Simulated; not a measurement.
# OsHf, a composed functional: a self-consistent calculation at fixed positions

Program: an electronic-structure code (development build), plane waves with its own PAW datasets. The cell matches entry 1523505 of the Crystallography Open Database, at 1.024 times its volume per atom.

## Input

Lengths are in Å, energies in eV and positions fractional. Keys for the starting density, mixing and convergence are left out.

```yaml
crystal:
  lattice:
    - [3.265127, 0.0, 0.0]
    - [0.0, 3.265127, 0.0]
    - [0.0, 0.0, 3.265127]
  atoms:
    - { symbol: Os, position: [0.5, 0.5, 0.5] }
    - { symbol: Hf, position: [0.0, 0.0, 0.0] }
kpoints:
  mp_grid: { grid: [4, 4, 4], shift: [0, 0, 0] }
magnetization:
  spin_polarized: false
scf:
  occupations: { method: fermi_dirac, width: 0.0508 }
hamiltonian:
  pseudopotentials: { kind: paw }
  xc: { preset: r2scan0, exx: 0.112 }
basis:
  ecutwfc: 500
```

## Result

The hybrid ran on the mesh above. Its free energy and density were then corrected to a 6×6×6 mesh, by adding the change that an r2SCAN run showed between the two meshes.

- Free energy: -27128.5348 eV per cell, -13564.2674 eV per atom (its zero depends on the PAW datasets)
- Valence electrons: 42
- k-points at the start of the run: 10
- Spin: not polarised

Electrons near each atom are the smooth valence density's integral over a sphere (radii in Å: Os 1.40, Hf 1.40). The spheres may overlap, only waves up to 11 Å⁻¹ are summed, and the values aren't ionic charges.

| Atom | Electrons |
|---|---|
| Os 1 | 14.91 |
| Hf 2 | 24.11 |

Long-wave Fourier components of the smooth valence density, as its integral over the cell times exp(-iG·r), in electrons:

| h k l | d, Å | Re | Im |
|---|---|---|---|
| 0 0 1 | 3.265 | 8.45 | 0.00 |
| 0 1 0 | 3.265 | 8.45 | 0.00 |
| 1 0 0 | 3.265 | 8.45 | 0.00 |
| 0 1 1 | 2.309 | 20.5 | 0.00 |
| 0 1 -1 | 2.309 | 20.5 | 0.00 |
| 1 0 1 | 2.309 | 20.5 | 0.00 |
| 1 0 -1 | 2.309 | 20.5 | 0.00 |
| 1 1 0 | 2.309 | 20.5 | 0.00 |
| 1 -1 0 | 2.309 | 20.5 | 0.00 |
| 1 1 1 | 1.885 | 6.84 | 0.00 |
| 1 1 -1 | 1.885 | 6.84 | 0.00 |
| 1 -1 1 | 1.885 | 6.84 | 0.00 |
| 1 -1 -1 | 1.885 | 6.84 | 0.00 |
| 0 0 2 | 1.633 | 12.3 | 0.00 |

This state isn't known to be the ground state.
